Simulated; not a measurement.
# AlH3, r2SCAN: a self-consistent calculation at fixed positions

Program: an electronic-structure code (development build), plane waves with its own PAW datasets. The system is an isolated atom, molecule or cluster in a periodic box.

## Input

Lengths are in Å, energies in eV and positions fractional. Keys for the starting density, mixing and convergence are left out.

```yaml
crystal:
  lattice:
    - [12.969994, 0.0, 0.0]
    - [0.0, 12.99188, 0.0]
    - [0.0, 0.0, 10.857748]
  atoms:
    - { symbol: Al, position: [0.474173418, 0.514795793, 0.504820437] }
    - { symbol: H, position: [0.44736428, 0.402139234, 0.518818795] }
    - { symbol: H, position: [0.402817789, 0.597860766, 0.481181205] }
    - { symbol: H, position: [0.597182211, 0.54575093, 0.513975091] }
kpoints:
  mp_grid: { grid: [1, 1, 1], shift: [0.0, 0.0, 0.0] }
magnetization:
  spin_polarized: false
scf:
  occupations: { method: gaussian, width: 0.0295 }
  lower_state_search: "off"
hamiltonian:
  pseudopotentials: { kind: paw }
  xc: r2scan
basis:
  ecutwfc: 500
```

## Result

- Free energy: -586.5920 eV per cell, -146.6480 eV per atom (its zero depends on the PAW datasets)
- Energy extrapolated to zero smearing: -586.5920 eV per cell
- Valence electrons: 6
- k-points at the start of the run: 1
- Spin: not polarised

Electrons near each atom are the smooth valence density's integral over a sphere (radii in Å: Al 1.40, H 0.66). The spheres may overlap, only waves up to 11 Å⁻¹ are summed, and the values aren't ionic charges.

| Atom | Electrons |
|---|---|
| Al 1 | 2.44 |
| H 2 | 0.72 |
| H 3 | 0.75 |
| H 4 | 0.67 |

Long-wave Fourier components of the smooth valence density, as its integral over the cell times exp(-iG·r), in electrons:

| h k l | d, Å | Re | Im |
|---|---|---|---|
| 0 1 0 | 12.992 | -5.21 | 0.54 |
| 1 0 0 | 12.970 | -5.18 | -0.71 |
| 0 0 1 | 10.858 | -5.64 | 0.17 |
| 1 1 0 | 9.179 | 4.50 | 0.14 |
| 1 -1 0 | 9.179 | 4.50 | 0.88 |
| 0 1 1 | 8.331 | 5.04 | -0.66 |
| 0 1 -1 | 8.331 | 4.77 | -0.35 |
| 1 0 1 | 8.325 | 4.78 | 0.51 |
| 1 0 -1 | 8.325 | 4.97 | 0.83 |
| 1 1 1 | 7.010 | -4.27 | -0.07 |
| 1 1 -1 | 7.010 | -4.20 | -0.19 |
| 1 -1 1 | 7.010 | -4.02 | -0.59 |
| 1 -1 -1 | 7.010 | -4.44 | -1.06 |
| 0 2 0 | 6.496 | 3.27 | -0.90 |

This state isn't known to be the ground state.
